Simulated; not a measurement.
# Bi2S2Te, r2SCAN: a self-consistent calculation at fixed positions

Program: an electronic-structure code (development build), plane waves with its own PAW datasets. The cell is a known structure type with other elements put in, at an estimated volume, with no exact symmetry. It was generated, and needn't be a real material.

## Input

Lengths are in Å, energies in eV and positions fractional. Keys for the starting density, mixing and convergence are left out.

```yaml
crystal:
  lattice:
    - [4.31889758, 0.0543323, -0.09830127]
    - [-2.11239572, 3.59822066, 0.10936919]
    - [-2.37200633, 1.34274583, 9.51427429]
  atoms:
    - { symbol: Bi, position: [0.431062, 0.618582, 0.188006] }
    - { symbol: Bi, position: [0.62044, 0.382792, 0.824486] }
    - { symbol: S, position: [0.191193, 0.777662, 0.633384] }
    - { symbol: S, position: [0.768855, 0.221971, 0.364644] }
    - { symbol: Te, position: [0.974697, 0.017435, 0.0131] }
kpoints:
  mp_grid: { grid: [5, 5, 2], shift: [0.5, 0.5, 0.5] }
magnetization:
  spin_polarized: false
scf:
  occupations: { method: cold, width: 0.0626 }
  lower_state_search: "off"
hamiltonian:
  pseudopotentials: { kind: paw }
  xc: r2scan
basis:
  ecutwfc: 500
```

## Result

- Free energy: -33627.8671 eV per cell, -6725.5734 eV per atom (its zero depends on the PAW datasets)
- Energy extrapolated to zero smearing: -33627.8671 eV per cell
- Valence electrons: 58
- k-points at the start of the run: 25
- Spin: not polarised

Electrons near each atom are the smooth valence density's integral over a sphere (radii in Å: Bi 1.40, S 1.32, Te 1.40). The spheres may overlap, only waves up to 11 Å⁻¹ are summed, and the values aren't ionic charges.

| Atom | Electrons |
|---|---|
| Bi 1 | 12.72 |
| Bi 2 | 12.67 |
| S 3 | 4.97 |
| S 4 | 5.05 |
| Te 5 | 14.33 |

Long-wave Fourier components of the smooth valence density, as its integral over the cell times exp(-iG·r), in electrons:

| h k l | d, Å | Re | Im |
|---|---|---|---|
| 0 0 1 | 9.433 | 18.9 | -1.72 |
| 0 0 2 | 4.717 | -3.12 | -0.95 |
| 1 0 0 | 3.707 | -2.95 | 4.46 |
| 1 -1 -1 | 3.661 | -2.35 | 5.68 |
| 1 0 -1 | 3.647 | 7.62 | 1.52 |
| 0 1 0 | 3.578 | -1.75 | -1.13 |
| 0 1 1 | 3.539 | 10.4 | -2.31 |
| 1 -1 0 | 3.498 | 8.42 | 1.45 |
| 1 -1 -2 | 3.333 | -2.92 | 5.90 |
| 1 0 1 | 3.283 | -0.85 | 4.15 |
| 0 1 -1 | 3.180 | -1.87 | -0.80 |
| 1 0 -2 | 3.161 | 30.4 | 2.45 |
| 0 0 3 | 3.144 | -1.55 | -0.46 |
| 0 1 2 | 3.100 | 30.6 | -3.89 |

This state isn't known to be the ground state.
